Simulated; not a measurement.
# Ga2ScGe2, PBE0: a self-consistent calculation at fixed positions

Program: an electronic-structure code (development build), plane waves with its own PAW datasets. The cell is a known structure type with other elements put in, then strained and with its atoms displaced. It was generated, and needn't be a real material.

## Input

Lengths are in Å, energies in eV and positions fractional. Keys for the starting density, mixing and convergence are left out.

```yaml
crystal:
  lattice:
    - [4.316523, 0.030475, 0.032319]
    - [-2.131869, 3.581309, -0.135499]
    - [0.051392, -0.219124, 6.603775]
  atoms:
    - { symbol: Ga, position: [0.287403, 0.662636, 0.645792] }
    - { symbol: Ga, position: [0.66782, 0.325067, 0.37218] }
    - { symbol: Sc, position: [0.015183, 0.03919, 0.00238] }
    - { symbol: Ge, position: [0.353829, 0.699714, 0.240028] }
    - { symbol: Ge, position: [0.645159, 0.305096, 0.763662] }
kpoints:
  mp_grid: { grid: [3, 3, 2], shift: [0, 0, 0] }
magnetization:
  spin_polarized: false
scf:
  occupations: { method: fermi_dirac }
hamiltonian:
  pseudopotentials: { kind: paw }
  xc: pbe0
basis:
  ecutwfc: 420
```

## Result

The hybrid ran on the mesh above. Its free energy and density were then corrected to a 5×5×3 mesh, by adding the change that a PBE run showed between the two meshes.

- Free energy: -18295.6817 eV per cell, -3659.1363 eV per atom (its zero depends on the PAW datasets)
- Valence electrons: 65
- k-points at the start of the run: 10
- Spin: not polarised

Electrons near each atom are the smooth valence density's integral over a sphere (radii in Å: Ga 1.40, Sc 1.40, Ge 1.40). The spheres may overlap, only waves up to 11 Å⁻¹ are summed, and the values aren't ionic charges.

| Atom | Electrons |
|---|---|
| Ga 1 | 12.03 |
| Ga 2 | 12.03 |
| Sc 3 | 9.31 |
| Ge 4 | 13.07 |
| Ge 5 | 13.10 |

Long-wave Fourier components of the smooth valence density, as its integral over the cell times exp(-iG·r), in electrons:

| h k l | d, Å | Re | Im |
|---|---|---|---|
| 0 0 1 | 6.592 | -4.08 | 0.72 |
| 1 0 0 | 3.724 | -13.2 | -1.78 |
| 1 -1 0 | 3.675 | -17.3 | -0.40 |
| 0 1 0 | 3.590 | -9.71 | -2.02 |
| 0 0 2 | 3.296 | -16.3 | 0.58 |
| 1 -1 1 | 3.277 | 19.4 | 0.88 |
| 1 0 -1 | 3.272 | 13.1 | -2.08 |
| 0 1 -1 | 3.245 | 5.20 | 0.27 |
| 1 0 1 | 3.214 | 7.32 | 0.90 |
| 1 -1 -1 | 3.147 | 7.32 | 3.49 |
| 0 1 1 | 3.068 | 17.8 | -2.00 |
| 1 -1 2 | 2.514 | 30.9 | 0.42 |
| 0 1 -2 | 2.513 | -4.50 | -3.08 |
| 1 0 -2 | 2.494 | 32.9 | 3.98 |

This state isn't known to be the ground state.
